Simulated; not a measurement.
# S4Br8, PBE with spin-orbit coupling: a self-consistent calculation at fixed positions

Program: an electronic-structure code (development build), plane waves with its own PAW datasets. The cell is a known structure type with other elements put in, then strained and with its atoms displaced. It was generated, and needn't be a real material.

## Input

Lengths are in Å, energies in eV and positions fractional. Keys for the starting density, mixing and convergence are left out.

```yaml
crystal:
  lattice:
    - [7.803989, 0.307697, -0.05553]
    - [0.184415, 4.402495, 0.054813]
    - [-0.066607, 0.1097, 9.285666]
  atoms:
    - { symbol: S, position: [0.210645, 0.28264, 0.115059] }
    - { symbol: S, position: [0.271365, 0.661327, 0.627104] }
    - { symbol: S, position: [0.732868, 0.175024, 0.359163] }
    - { symbol: S, position: [0.770206, 0.755894, 0.883541] }
    - { symbol: Br, position: [0.157776, 0.293729, 0.445747] }
    - { symbol: Br, position: [0.324656, 0.720502, 0.916027] }
    - { symbol: Br, position: [0.593103, 0.280262, 0.041547] }
    - { symbol: Br, position: [0.836001, 0.781408, 0.566154] }
    - { symbol: Br, position: [0.019068, 0.327469, 0.831082] }
    - { symbol: Br, position: [0.474332, 0.769429, 0.32566] }
    - { symbol: Br, position: [0.560782, 0.262657, 0.669554] }
    - { symbol: Br, position: [0.971739, 0.750774, 0.161434] }
kpoints:
  mp_grid: { grid: [3, 4, 2], shift: [0.5, 0.5, 0.5] }
magnetization:
  noncollinear: true
  spin_orbit: true
scf:
  occupations: { method: fermi_dirac }
hamiltonian:
  pseudopotentials: { kind: paw_fr }
  xc: pbe
basis:
  ecutwfc: 420
```

## Result

- Free energy: -25868.2071 eV per cell, -2155.6839 eV per atom (its zero depends on the PAW datasets)
- Energy extrapolated to zero smearing: -25867.9820 eV per cell
- Valence electrons: 80
- k-points at the start of the run: 12
- Spin: spinor wavefunctions, with every site's spin moment under 0.01 μB

Electrons near each atom are the smooth valence density's integral over a sphere (radii in Å: S 1.32, Br 1.40). The spheres may overlap, only waves up to 11 Å⁻¹ are summed, and the values aren't ionic charges.

| Atom | Electrons |
|---|---|
| S 1 | 4.78 |
| S 2 | 4.81 |
| S 3 | 4.76 |
| S 4 | 4.77 |
| Br 5 | 5.85 |
| Br 6 | 5.86 |
| Br 7 | 5.82 |
| Br 8 | 5.84 |
| Br 9 | 5.84 |
| Br 10 | 5.82 |
| Br 11 | 5.83 |
| Br 12 | 5.81 |

Long-wave Fourier components of the smooth valence density, as its integral over the cell times exp(-iG·r), in electrons:

| h k l | d, Å | Re | Im |
|---|---|---|---|
| 0 0 1 | 9.283 | 1.17 | 1.76 |
| 1 0 0 | 7.784 | -0.38 | -0.15 |
| 1 0 -1 | 6.011 | 1.18 | -1.52 |
| 1 0 1 | 5.918 | 0.04 | -1.15 |
| 0 0 2 | 4.641 | 3.54 | 0.83 |
| 0 1 0 | 4.391 | -4.89 | 0.48 |
| 1 0 -2 | 4.014 | 1.96 | -0.72 |
| 0 1 1 | 4.008 | -3.69 | -3.88 |
| 1 1 0 | 3.965 | -2.05 | 7.36 |
| 1 0 2 | 3.959 | -1.94 | -1.90 |
| 0 1 -1 | 3.931 | -0.81 | 3.99 |
| 2 0 0 | 3.892 | -2.98 | -2.30 |
| 1 -1 0 | 3.698 | -0.62 | 4.61 |
| 1 1 1 | 3.666 | 0.02 | 0.58 |

This state isn't known to be the ground state.
